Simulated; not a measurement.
# Ge6Lu6Ir4, PBEsol: a self-consistent calculation at fixed positions

Program: an electronic-structure code (development build), plane waves with its own PAW datasets. The cell matches entry 1537054 of the Crystallography Open Database, at 1.003 times its volume per atom.

## Input

Lengths are in Å, energies in eV and positions fractional. Keys for the starting density, mixing and convergence are left out.

```yaml
crystal:
  lattice:
    - [4.268813, 0.0, 0.0]
    - [2.134407, -5.100056, 0.0]
    - [0.0, 0.0, -14.001507]
  atoms:
    - { symbol: Ge, position: [0.848, 0.304, 0.75] }
    - { symbol: Ge, position: [0.152, 0.696, 0.25] }
    - { symbol: Lu, position: [0.41515, 0.1697, 0.88946] }
    - { symbol: Lu, position: [0.58485, 0.8303, 0.38946] }
    - { symbol: Lu, position: [0.58485, 0.8303, 0.11054] }
    - { symbol: Lu, position: [0.41515, 0.1697, 0.61054] }
    - { symbol: Ir, position: [0.70089, 0.59822, 0.898] }
    - { symbol: Ir, position: [0.29911, 0.40178, 0.398] }
    - { symbol: Ir, position: [0.29911, 0.40178, 0.102] }
    - { symbol: Ir, position: [0.70089, 0.59822, 0.602] }
    - { symbol: Ge, position: [0.122, 0.756, 0.96474] }
    - { symbol: Ge, position: [0.878, 0.244, 0.46474] }
    - { symbol: Ge, position: [0.878, 0.244, 0.03526] }
    - { symbol: Ge, position: [0.122, 0.756, 0.53526] }
    - { symbol: Lu, position: [0.14125, 0.7175, 0.75] }
    - { symbol: Lu, position: [0.85875, 0.2825, 0.25] }
kpoints:
  mp_grid: { grid: [5, 4, 2], shift: [0.0, 0.5, 0.0] }
magnetization:
  spin_polarized: false
scf:
  occupations: { method: cold, width: 0.0701 }
  lower_state_search: "off"
hamiltonian:
  pseudopotentials: { kind: paw }
  xc: pbesol
basis:
  ecutwfc: 420
```

## Result

- Free energy: -160400.7915 eV per cell, -10025.0495 eV per atom (its zero depends on the PAW datasets)
- Energy extrapolated to zero smearing: -160400.7924 eV per cell
- Valence electrons: 302
- k-points at the start of the run: 20
- Spin: not polarised

Electrons near each atom are the smooth valence density's integral over a sphere (radii in Å: Ge 1.40, Lu 1.40, Ir 1.40). The spheres may overlap, only waves up to 11 Å⁻¹ are summed, and the values aren't ionic charges.

| Atom | Electrons |
|---|---|
| Ge 1 | 13.24 |
| Ge 2 | 13.24 |
| Lu 3 | 22.93 |
| Lu 4 | 22.93 |
| Lu 5 | 22.93 |
| Lu 6 | 22.93 |
| Ir 7 | 16.18 |
| Ir 8 | 16.18 |
| Ir 9 | 16.18 |
| Ir 10 | 16.18 |
| Ge 11 | 13.31 |
| Ge 12 | 13.31 |
| Ge 13 | 13.31 |
| Ge 14 | 13.31 |
| Lu 15 | 22.90 |
| Lu 16 | 22.90 |

Long-wave Fourier components of the smooth valence density, as its integral over the cell times exp(-iG·r), in electrons:

| h k l | d, Å | Re | Im |
|---|---|---|---|
| 0 0 2 | 7.001 | 8.87 | 0.00 |
| 0 1 0 | 5.100 | -19.3 | 0.00 |
| 0 1 1 | 4.792 | -1.03 | 0.00 |
| 0 1 -1 | 4.792 | 1.03 | 0.00 |
| 0 1 2 | 4.122 | 12.4 | 0.00 |
| 0 1 -2 | 4.122 | 12.4 | 0.00 |
| 1 0 0 | 3.938 | -13.4 | 0.00 |
| 1 1 0 | 3.938 | -13.4 | 0.00 |
| 1 0 1 | 3.791 | 16.4 | 0.00 |
| 1 0 -1 | 3.791 | -16.4 | 0.00 |
| 1 1 1 | 3.791 | -16.4 | 0.00 |
| 1 1 -1 | 3.791 | 16.4 | 0.00 |
| 0 0 4 | 3.500 | -23.1 | 0.00 |
| 0 1 3 | 3.443 | 22.7 | 0.00 |

This state isn't known to be the ground state.
